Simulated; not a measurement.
# Ru2O4, RPBE with spin-orbit coupling: a self-consistent calculation at fixed positions

Program: an electronic-structure code (development build), plane waves with its own PAW datasets. The cell is strained, with displaced atoms. It was generated, and needn't be a real material.

## Input

Lengths are in Å, energies in eV and positions fractional. Keys for the starting density, mixing and convergence are left out.

```yaml
crystal:
  lattice:
    - [4.489263, 0.002017, 0.001163]
    - [0.001993, 4.436183, 0.001614]
    - [0.000802, 0.001126, 3.098252]
  atoms:
    - { symbol: Ru, position: [0.987851, 0.96105, 0.017609], spin: 2, spin_axis: [0.00026, 0.00036, 1.0] }
    - { symbol: Ru, position: [0.527447, 0.5239, 0.507718], spin: 2, spin_axis: [0.00026, 0.00036, 1.0] }
    - { symbol: O, position: [0.299972, 0.278351, 0.034933] }
    - { symbol: O, position: [0.704548, 0.737533, 0.933464] }
    - { symbol: O, position: [0.804992, 0.190652, 0.486287] }
    - { symbol: O, position: [0.173495, 0.838253, 0.523296] }
kpoints:
  mp_grid: { grid: [4, 4, 6], shift: [0.0, 0.0, 0.5] }
magnetization:
  noncollinear: true
  spin_orbit: true
scf:
  occupations: { method: fermi_dirac }
hamiltonian:
  pseudopotentials: { kind: paw_fr }
  xc: rpbe
basis:
  ecutwfc: 420
```

## Result

- Free energy: -14044.9802 eV per cell, -2340.8300 eV per atom (its zero depends on the PAW datasets)
- Energy extrapolated to zero smearing: -14044.9273 eV per cell
- Valence electrons: 56
- k-points at the start of the run: 96
- Spin: spinor wavefunctions, with every site's spin moment under 0.01 μB

Electrons near each atom are the smooth valence density's integral over a sphere (radii in Å: Ru 1.40, O 0.95). The spheres may overlap, only waves up to 11 Å⁻¹ are summed, and the values aren't ionic charges.

| Atom | Electrons |
|---|---|
| Ru 1 | 16.99 |
| Ru 2 | 15.63 |
| O 3 | 5.64 |
| O 4 | 6.06 |
| O 5 | 5.75 |
| O 6 | 5.86 |

Long-wave Fourier components of the smooth valence density, as the integral over the cell of the density times exp(-iG·r), in electrons:

| h k l | d, Å | Re | Im |
|---|---|---|---|
| 1 0 0 | 4.489 | 1.20 | 3.31 |
| 0 1 0 | 4.436 | 3.01 | 4.31 |
| 1 1 0 | 3.157 | 19.6 | 0.36 |
| 1 -1 0 | 3.154 | 22.8 | -2.45 |
| 0 0 1 | 3.098 | -0.56 | 0.52 |
| 1 0 1 | 2.551 | 9.19 | -2.55 |
| 1 0 -1 | 2.549 | 12.2 | 0.07 |
| 0 1 1 | 2.541 | 8.28 | -0.20 |
| 0 1 -1 | 2.539 | 14.4 | 1.91 |
| 2 0 0 | 2.245 | 3.00 | -1.77 |
| 0 2 0 | 2.218 | 1.90 | 2.54 |
| 1 1 1 | 2.212 | -11.3 | 4.14 |
| 1 -1 -1 | 2.210 | 10.2 | -0.33 |
| 1 1 -1 | 2.210 | -13.8 | 5.78 |

This state isn't known to be the ground state.
